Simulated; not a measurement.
# Au2Dy2, PBE +U: a self-consistent calculation at fixed positions

Program: an electronic-structure code (development build), plane waves with its own PAW datasets. The cell is a known structure type with other elements put in, at an estimated volume. It was generated, and needn't be a real material.

## Input

Lengths are in Å, energies in eV and positions fractional. Keys for the starting density, mixing and convergence are left out.

```yaml
crystal:
  lattice:
    - [3.58711755, 0.0, 3.58711755]
    - [0.0, 3.58711755, 0.0]
    - [3.58711755, 0.0, -3.58711755]
  atoms:
    - { symbol: Au, position: [0.0, 0.5, 0.5], spin: 0.0 }
    - { symbol: Au, position: [0.5, 0.5, 0.0], spin: 0.0 }
    - { symbol: Dy, position: [0.0, 0.0, 0.0], spin: 5.0 }
    - { symbol: Dy, position: [0.5, 0.0, 0.5], spin: -5.0 }
kpoints:
  mp_grid: { grid: [4, 5, 4], shift: [0.5, 0.5, 0.5] }
magnetization:
  spin_polarized: true
scf:
  occupations: { method: fermi_dirac, width: 0.0741 }
hamiltonian:
  pseudopotentials: { kind: paw }
  xc: pbe
  hubbard:
    projectors: all-electron-ortho-atomic
    sites: [{ species: Dy, l: f, u_eff: 5.1 }]
basis:
  ecutwfc: 420
```

## Result

- Free energy: -47511.4969 eV per cell, -11877.8742 eV per atom (its zero depends on the PAW datasets)
- Energy extrapolated to zero smearing: -47511.4700 eV per cell
- Valence electrons: 78
- k-points at the start of the run: 40 (the crystal's symmetry wasn't imposed)
- Spin: collinear
- Total spin moment of the cell: about 0.0 μB

Electrons near each atom are the smooth valence density's integral over a sphere (radii in Å: Au 1.40, Dy 1.40). The spheres may overlap, only waves up to 11 Å⁻¹ are summed, and the values aren't ionic charges. The spin moments are the program's own, from other spheres that don't overlap.

| Atom | Electrons | Spin moment, μB |
|---|---|---|
| Au 1 | 17.91 | 0.00 |
| Au 2 | 17.91 | 0.00 |
| Dy 3 | 17.69 | 5.08 |
| Dy 4 | 17.69 | -5.08 |

Long-wave Fourier components of the smooth valence density, as its integral over the cell times exp(-iG·r), in electrons:

| h k l | d, Å | Re | Im |
|---|---|---|---|
| 0 1 0 | 3.587 | 1.03 | 0.00 |
| 1 0 1 | 3.587 | 1.02 | 0.00 |
| 1 0 -1 | 3.587 | 1.02 | 0.00 |
| 0 0 2 | 2.537 | 41.4 | 0.00 |
| 1 1 1 | 2.537 | 41.4 | 0.00 |
| 1 1 -1 | 2.537 | 41.4 | 0.00 |
| 1 -1 1 | 2.537 | 41.4 | 0.00 |
| 1 -1 -1 | 2.537 | 41.4 | 0.00 |
| 2 0 0 | 2.537 | 41.4 | 0.00 |
| 0 1 2 | 2.071 | 3.16 | 0.00 |
| 0 1 -2 | 2.071 | 3.16 | 0.00 |
| 2 1 0 | 2.071 | 3.16 | 0.00 |
| 2 -1 0 | 2.071 | 3.16 | 0.00 |
| 0 2 0 | 1.794 | 26.2 | 0.00 |

This state isn't known to be the ground state. An open f shell has many self-consistent states, and a run often ends in a higher one.
